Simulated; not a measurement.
# Rh2SnCuS4, a composed functional: a self-consistent calculation at fixed positions

Program: an electronic-structure code (development build), plane waves with its own PAW datasets. The cell is a known structure type with other elements put in, then strained and with its atoms displaced. It was generated, and needn't be a real material.

## Input

Lengths are in Å, energies in eV and positions fractional. Keys for the starting density, mixing and convergence are left out.

```yaml
crystal:
  lattice:
    - [0.081743, 5.47231, 0.19755]
    - [5.422574, 0.081743, 0.063094]
    - [2.689876, 2.582016, -5.124243]
  atoms:
    - { symbol: Rh, position: [0.745209, 0.249418, 0.512799] }
    - { symbol: Rh, position: [0.22682, 0.756778, 0.528182] }
    - { symbol: Sn, position: [0.034099, 0.040731, 0.994053] }
    - { symbol: Cu, position: [0.484987, 0.466754, 6.0e-05] }
    - { symbol: S, position: [0.633734, 0.64706, 0.247797] }
    - { symbol: S, position: [0.325075, 0.8605, 0.758226] }
    - { symbol: S, position: [0.137904, 0.113144, 0.272935] }
    - { symbol: S, position: [0.862843, 0.398911, 0.745309] }
kpoints:
  mp_grid: { grid: [4, 4, 4], shift: [0.0, 0.0, 0.0] }
magnetization:
  spin_polarized: false
scf:
  occupations: { method: tetrahedron }
  lower_state_search: "off"
hamiltonian:
  pseudopotentials: { kind: paw }
  xc: { exchange: r2scan, correlation: pbesol }
basis:
  ecutwfc: 500
```

## Result

- Free energy: -29164.3129 eV per cell, -3645.5391 eV per atom (its zero depends on the PAW datasets)
- Valence electrons: 91
- k-points at the start of the run: 36
- Spin: not polarised

Electrons near each atom are the smooth valence density's integral over a sphere (radii in Å: Rh 1.40, Sn 1.40, Cu 1.40, S 1.32). The spheres may overlap, only waves up to 11 Å⁻¹ are summed, and the values aren't ionic charges.

| Atom | Electrons |
|---|---|
| Rh 1 | 16.27 |
| Rh 2 | 16.83 |
| Sn 3 | 12.61 |
| Cu 4 | 18.64 |
| S 5 | 5.40 |
| S 6 | 5.96 |
| S 7 | 5.86 |
| S 8 | 5.70 |

Long-wave Fourier components of the smooth valence density, as its integral over the cell times exp(-iG·r), in electrons:

| h k l | d, Å | Re | Im |
|---|---|---|---|
| 0 0 1 | 5.243 | -0.60 | 4.13 |
| 1 0 0 | 4.993 | -3.81 | -4.41 |
| 0 1 0 | 4.858 | -5.47 | -4.84 |
| 0 1 1 | 4.772 | -8.31 | -6.12 |
| 1 0 1 | 4.705 | -6.55 | -2.28 |
| 1 1 1 | 3.903 | -1.48 | 4.64 |
| 1 -1 0 | 3.792 | 0.57 | -6.01 |
| 1 1 0 | 3.237 | 44.9 | -9.38 |
| 1 -1 -1 | 3.125 | 42.9 | 14.5 |
| 1 0 -1 | 3.046 | -9.67 | -4.37 |
| 1 1 2 | 3.034 | 43.2 | 7.52 |
| 1 -1 1 | 3.023 | 44.8 | -11.8 |
| 0 1 -1 | 2.967 | -6.04 | -4.10 |
| 0 1 2 | 2.909 | -3.67 | -5.11 |

This state isn't known to be the ground state.
